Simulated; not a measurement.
# Er8As16Cu8, PBE: a self-consistent calculation at fixed positions

Program: an electronic-structure code (development build), plane waves with its own PAW datasets. The cell is a slab in vacuum. It was generated, and needn't be a real material.

## Input

Lengths are in Å, energies in eV and positions fractional. Keys for the starting density, mixing and convergence are left out.

```yaml
crystal:
  lattice:
    - [3.854523, 0.0, 0.0]
    - [0.088579, 3.936223, 0.0]
    - [0.0, 0.0, 54.70124107]
  atoms:
    - { symbol: Er, position: [0.239183, 0.2425, 0.15538953] }
    - { symbol: Er, position: [0.216542, 0.302642, 0.33845537] }
    - { symbol: Er, position: [0.190313, 0.360616, 0.51956952] }
    - { symbol: Er, position: [0.192697, 0.435957, 0.70317564] }
    - { symbol: Er, position: [0.734846, 0.779452, 0.25112317] }
    - { symbol: Er, position: [0.721405, 0.837785, 0.43374664] }
    - { symbol: Er, position: [0.692587, 0.898095, 0.61874061] }
    - { symbol: Er, position: [0.691063, 0.9572, 0.79863642] }
    - { symbol: As, position: [0.738749, 0.303659, 0.29503675] }
    - { symbol: As, position: [0.721236, 0.332685, 0.47830927] }
    - { symbol: As, position: [0.695261, 0.439438, 0.66037162] }
    - { symbol: As, position: [0.677054, 0.480403, 0.84461047] }
    - { symbol: As, position: [0.219678, 0.809316, 0.29453001] }
    - { symbol: As, position: [0.20978, 0.864613, 0.47850236] }
    - { symbol: As, position: [0.196833, 0.921832, 0.65935181] }
    - { symbol: As, position: [0.170358, 0.971149, 0.84264246] }
    - { symbol: As, position: [0.758202, 0.750097, 0.17481945] }
    - { symbol: As, position: [0.73508, 0.808839, 0.35594266] }
    - { symbol: As, position: [0.696588, 0.873725, 0.53936385] }
    - { symbol: As, position: [0.691498, 0.928352, 0.72158303] }
    - { symbol: As, position: [0.232041, 0.281687, 0.23317357] }
    - { symbol: As, position: [0.229073, 0.31952, 0.41603001] }
    - { symbol: As, position: [0.200516, 0.383609, 0.59894084] }
    - { symbol: As, position: [0.164141, 0.458548, 0.78278174] }
    - { symbol: Cu, position: [0.733162, 0.273404, 0.20340048] }
    - { symbol: Cu, position: [0.703521, 0.3456, 0.38581637] }
    - { symbol: Cu, position: [0.709957, 0.396532, 0.5677092] }
    - { symbol: Cu, position: [0.666444, 0.408496, 0.75087022] }
    - { symbol: Cu, position: [0.24997, 0.769223, 0.20226736] }
    - { symbol: Cu, position: [0.199914, 0.819551, 0.38673012] }
    - { symbol: Cu, position: [0.223949, 0.902884, 0.56807361] }
    - { symbol: Cu, position: [0.187665, 0.937674, 0.75243394] }
kpoints:
  mp_grid: { grid: [5, 5, 1], shift: [0.5, 0.0, 0.0] }
magnetization:
  spin_polarized: false
scf:
  occupations: { method: fermi_dirac }
  lower_state_search: "off"
hamiltonian:
  pseudopotentials: { kind: paw }
  xc: pbe
efield:
  axis: 3
  dipole_correction: true
basis:
  ecutwfc: 420
```

## Result

- Free energy: -227409.0763 eV per cell, -7106.5336 eV per atom (its zero depends on the PAW datasets)
- Energy extrapolated to zero smearing: -227406.8831 eV per cell
- Valence electrons: 568
- k-points at the start of the run: 13
- Spin: not polarised

Electrons near each atom are the smooth valence density's integral over a sphere (radii in Å: Er 1.40, As 1.40, Cu 1.40). The spheres may overlap, only waves up to 11 Å⁻¹ are summed, and the values aren't ionic charges.

| Atom | Electrons |
|---|---|
| Er 1 | 20.01 |
| Er 2 | 20.03 |
| Er 3 | 20.05 |
| Er 4 | 20.02 |
| Er 5 | 20.01 |
| Er 6 | 20.02 |
| Er 7 | 20.02 |
| Er 8 | 20.05 |
| As 9 | 13.99 |
| As 10 | 14.02 |
| As 11 | 14.02 |
| As 12 | 13.81 |
| As 13 | 13.99 |
| As 14 | 14.02 |
| As 15 | 14.02 |
| As 16 | 13.85 |
| As 17 | 14.33 |
| As 18 | 14.26 |
| As 19 | 14.28 |
| As 20 | 14.25 |
| As 21 | 14.26 |
| As 22 | 14.27 |
| As 23 | 14.21 |
| As 24 | 14.24 |
| Cu 25 | 18.66 |
| Cu 26 | 18.63 |
| Cu 27 | 18.60 |
| Cu 28 | 18.59 |
| Cu 29 | 18.67 |
| Cu 30 | 18.62 |
| Cu 31 | 18.61 |
| Cu 32 | 18.60 |

Long-wave Fourier components of the smooth valence density, as the integral over the cell of the density times exp(-iG·r), in electrons:

| h k l | d, Å | Re | Im |
|---|---|---|---|
| 0 0 1 | 54.701 | -186 | -4.05 |
| 0 0 2 | 27.351 | -127 | -6.06 |
| 0 0 3 | 18.234 | -52.0 | -4.85 |
| 0 0 4 | 13.675 | 18.7 | 5.11 |
| 0 0 5 | 10.940 | 88.0 | 42.1 |
| 0 0 6 | 9.117 | -1.17 | -47.3 |
| 0 0 7 | 7.814 | 2.43 | -6.39 |
| 0 0 8 | 6.838 | -8.92 | 2.77 |
| 0 0 9 | 6.078 | -21.3 | 21.8 |
| 0 0 10 | 5.470 | -17.5 | 22.5 |
| 0 0 11 | 4.973 | -2.86 | -44.1 |
| 0 0 12 | 4.558 | 13.1 | 9.97 |
| 0 0 13 | 4.208 | 18.6 | -5.09 |
| 0 1 0 | 3.936 | 7.09 | -5.05 |

This state isn't known to be the ground state. Spin polarisation was switched off, and a magnetic state may lie much lower.
